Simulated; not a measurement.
# KLaO2, r2SCAN: a self-consistent calculation at fixed positions

Program: an electronic-structure code (development build), plane waves with its own PAW datasets. The cell is strained, with displaced atoms. It was generated, and needn't be a real material.

## Input

Lengths are in Å, energies in eV and positions fractional. Keys for the starting density, mixing and convergence are left out.

```yaml
crystal:
  lattice:
    - [3.652018, -0.001047, 0.008291]
    - [-1.826916, 3.144015, -7.4e-05]
    - [-1.812336, 1.056278, 6.19909]
  atoms:
    - { symbol: K, position: [0.006235, 0.001419, 0.006706] }
    - { symbol: La, position: [0.509339, 0.496107, 0.491864] }
    - { symbol: O, position: [0.212015, 0.748852, 0.717932] }
    - { symbol: O, position: [0.74394, 0.212392, 0.279072] }
kpoints:
  mp_grid: { grid: [6, 6, 3], shift: [0.5, 0.0, 0.0] }
magnetization:
  spin_polarized: false
scf:
  occupations: { method: methfessel_paxton, width: 0.0425 }
  lower_state_search: "off"
hamiltonian:
  pseudopotentials: { kind: paw }
  xc: r2scan
basis:
  ecutwfc: 500
```

## Result

- Free energy: -8950.2863 eV per cell, -2237.5716 eV per atom (its zero depends on the PAW datasets)
- Energy extrapolated to zero smearing: -8950.2863 eV per cell
- Valence electrons: 32
- k-points at the start of the run: 54
- Spin: not polarised

Electrons near each atom are the smooth valence density's integral over a sphere (radii in Å: K 1.40, La 1.40, O 0.95). The spheres may overlap, only waves up to 11 Å⁻¹ are summed, and the values aren't ionic charges.

| Atom | Electrons |
|---|---|
| K 1 | 7.92 |
| La 2 | 8.24 |
| O 3 | 5.64 |
| O 4 | 5.67 |

Long-wave Fourier components of the smooth valence density, as the integral over the cell of the density times exp(-iG·r), in electrons:

| h k l | d, Å | Re | Im |
|---|---|---|---|
| 0 0 1 | 6.202 | -2.91 | -0.74 |
| 1 0 0 | 3.115 | 1.92 | 0.19 |
| 1 -1 -1 | 3.113 | 0.79 | 0.63 |
| 0 0 2 | 3.101 | 0.73 | -0.16 |
| 0 1 0 | 3.098 | 2.06 | -0.02 |
| 1 -1 0 | 2.993 | 0.07 | -0.64 |
| 1 0 -1 | 2.985 | -0.05 | -1.61 |
| 0 1 1 | 2.980 | -0.06 | -1.15 |
| 1 0 1 | 2.619 | 15.5 | 0.81 |
| 1 -1 -2 | 2.610 | 15.7 | -0.36 |
| 0 1 -1 | 2.601 | 15.3 | 0.95 |
| 1 -1 1 | 2.411 | 4.41 | -0.12 |
| 0 1 2 | 2.404 | 3.42 | -0.40 |
| 1 0 -2 | 2.401 | 3.55 | 0.85 |

This state isn't known to be the ground state.
